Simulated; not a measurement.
# La2Cu7PdP6, r2SCAN: a self-consistent calculation at fixed positions

Program: an electronic-structure code (development build), plane waves with its own PAW datasets. The cell is a crystal's, with a point defect. It was generated, and needn't be a real material.

## Input

Lengths are in Å, energies in eV and positions fractional. Keys for the starting density, mixing and convergence are left out.

```yaml
crystal:
  lattice:
    - [5.896222, 0.013508, -0.290338]
    - [0.013508, 5.767833, 0.062069]
    - [-0.368835, 0.07885, 7.631806]
  atoms:
    - { symbol: La, position: [0.241465, 0.227893, 0.022489] }
    - { symbol: La, position: [0.772237, 0.73926, 0.992426] }
    - { symbol: Cu, position: [0.480273, 0.03698, 0.694723] }
    - { symbol: Cu, position: [0.509709, 0.441238, 0.666964] }
    - { symbol: Cu, position: [0.021485, 0.480393, 0.687988] }
    - { symbol: Cu, position: [0.017993, 0.015782, 0.675256] }
    - { symbol: Cu, position: [0.972607, 0.968139, 0.34176] }
    - { symbol: Pd, position: [0.985675, 0.548991, 0.323368] }
    - { symbol: Cu, position: [0.525047, 0.531203, 0.313334] }
    - { symbol: Cu, position: [0.518802, 0.979558, 0.318093] }
    - { symbol: P, position: [0.745344, 0.255355, 0.838656] }
    - { symbol: P, position: [0.268044, 0.767403, 0.850705] }
    - { symbol: P, position: [0.261548, 0.751097, 0.157664] }
    - { symbol: P, position: [0.729609, 0.248192, 0.195234] }
    - { symbol: P, position: [0.269155, 0.250682, 0.459805] }
    - { symbol: P, position: [0.733225, 0.74834, 0.485449] }
kpoints:
  mp_grid: { grid: [3, 3, 3], shift: [0.0, 0.0, 0.0] }
magnetization:
  spin_polarized: false
scf:
  occupations: { method: tetrahedron }
  lower_state_search: "off"
hamiltonian:
  pseudopotentials: { kind: paw }
  xc: r2scan
basis:
  ecutwfc: 500
```

## Result

- Free energy: -70495.7217 eV per cell, -4405.9826 eV per atom (its zero depends on the PAW datasets)
- Valence electrons: 203
- k-points at the start of the run: 14
- Spin: not polarised

Electrons near each atom are the smooth valence density's integral over a sphere (radii in Å: La 1.40, Cu 1.40, Pd 1.40, P 1.39). The spheres may overlap, only waves up to 11 Å⁻¹ are summed, and the values aren't ionic charges.

| Atom | Electrons |
|---|---|
| La 1 | 8.27 |
| La 2 | 8.25 |
| Cu 3 | 18.84 |
| Cu 4 | 18.88 |
| Cu 5 | 18.52 |
| Cu 6 | 18.62 |
| Cu 7 | 18.94 |
| Pd 8 | 17.68 |
| Cu 9 | 19.16 |
| Cu 10 | 19.18 |
| P 11 | 4.94 |
| P 12 | 4.70 |
| P 13 | 4.91 |
| P 14 | 4.77 |
| P 15 | 4.68 |
| P 16 | 5.13 |

Long-wave Fourier components of the smooth valence density, as its integral over the cell times exp(-iG·r), in electrons:

| h k l | d, Å | Re | Im |
|---|---|---|---|
| 0 0 1 | 7.603 | -43.8 | -0.52 |
| 1 0 0 | 5.875 | -2.32 | 3.79 |
| 0 1 0 | 5.767 | 3.90 | -0.30 |
| 1 0 -1 | 4.885 | -11.7 | -6.88 |
| 0 1 1 | 4.643 | 20.7 | 0.93 |
| 0 1 -1 | 4.548 | -23.6 | 0.65 |
| 1 0 1 | 4.444 | 10.4 | 0.79 |
| 1 1 0 | 4.128 | -7.03 | 5.47 |
| 1 -1 0 | 4.103 | 10.0 | -12.1 |
| 0 0 2 | 3.802 | -66.6 | 2.29 |
| 1 -1 -1 | 3.743 | -12.2 | 8.23 |
| 1 1 -1 | 3.712 | -4.88 | -3.41 |
| 1 1 1 | 3.550 | -5.34 | -6.20 |
| 1 -1 1 | 3.491 | 0.46 | -2.60 |

This state isn't known to be the ground state.
